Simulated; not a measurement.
# H2Cl2, r2SCAN: a self-consistent calculation at fixed positions

Program: an electronic-structure code (development build), plane waves with its own PAW datasets. The cell is strained, with displaced atoms. It was generated, and needn't be a real material.

## Input

Lengths are in Å, energies in eV and positions fractional. Keys for the starting density, mixing and convergence are left out.

```yaml
crystal:
  lattice:
    - [-2.655277, 0.039189, 2.658227]
    - [2.649038, 0.014369, 2.651988]
    - [-0.02482, 5.348641, 0.053559]
  atoms:
    - { symbol: H, position: [0.985918, 0.988227, 0.98184] }
    - { symbol: H, position: [0.541204, 0.49726, 0.531625] }
    - { symbol: Cl, position: [0.979594, 0.072899, 0.485149] }
    - { symbol: Cl, position: [0.48407, 0.455572, 0.967846] }
kpoints:
  mp_grid: { grid: [5, 5, 4], shift: [0.0, 0.0, 0.0] }
magnetization:
  spin_polarized: false
scf:
  occupations: { method: tetrahedron }
  lower_state_search: "off"
hamiltonian:
  pseudopotentials: { kind: paw }
  xc: r2scan
basis:
  ecutwfc: 500
```

## Result

- Free energy: -2194.9591 eV per cell, -548.7398 eV per atom (its zero depends on the PAW datasets)
- Valence electrons: 16
- k-points at the start of the run: 51
- Spin: not polarised

Electrons near each atom are the smooth valence density's integral over a sphere (radii in Å: H 0.66, Cl 1.28). The spheres may overlap, only waves up to 11 Å⁻¹ are summed, and the values aren't ionic charges.

| Atom | Electrons |
|---|---|
| H 1 | 0.28 |
| H 2 | 0.30 |
| Cl 3 | 5.98 |
| Cl 4 | 5.97 |

Long-wave Fourier components of the smooth valence density, as its integral over the cell times exp(-iG·r), in electrons:

| h k l | d, Å | Re | Im |
|---|---|---|---|
| 0 0 1 | 5.348 | -0.10 | 0.84 |
| 1 0 0 | 3.757 | 0.00 | 0.34 |
| 0 1 0 | 3.748 | -0.29 | -3.22 |
| 1 0 1 | 3.104 | -6.18 | -2.04 |
| 0 1 1 | 3.080 | -5.66 | -0.38 |
| 0 1 -1 | 3.058 | -5.72 | 1.70 |
| 1 0 -1 | 3.044 | -6.19 | 0.19 |
| 0 0 2 | 2.674 | 6.03 | 1.55 |
| 1 1 0 | 2.655 | 5.88 | 0.10 |
| 1 -1 0 | 2.652 | 5.75 | 0.95 |
| 1 1 1 | 2.397 | -0.29 | 1.98 |
| 1 -1 1 | 2.385 | 0.51 | -1.12 |
| 1 -1 -1 | 2.367 | 0.06 | -1.85 |
| 1 1 -1 | 2.359 | 0.17 | 1.24 |

This state isn't known to be the ground state.
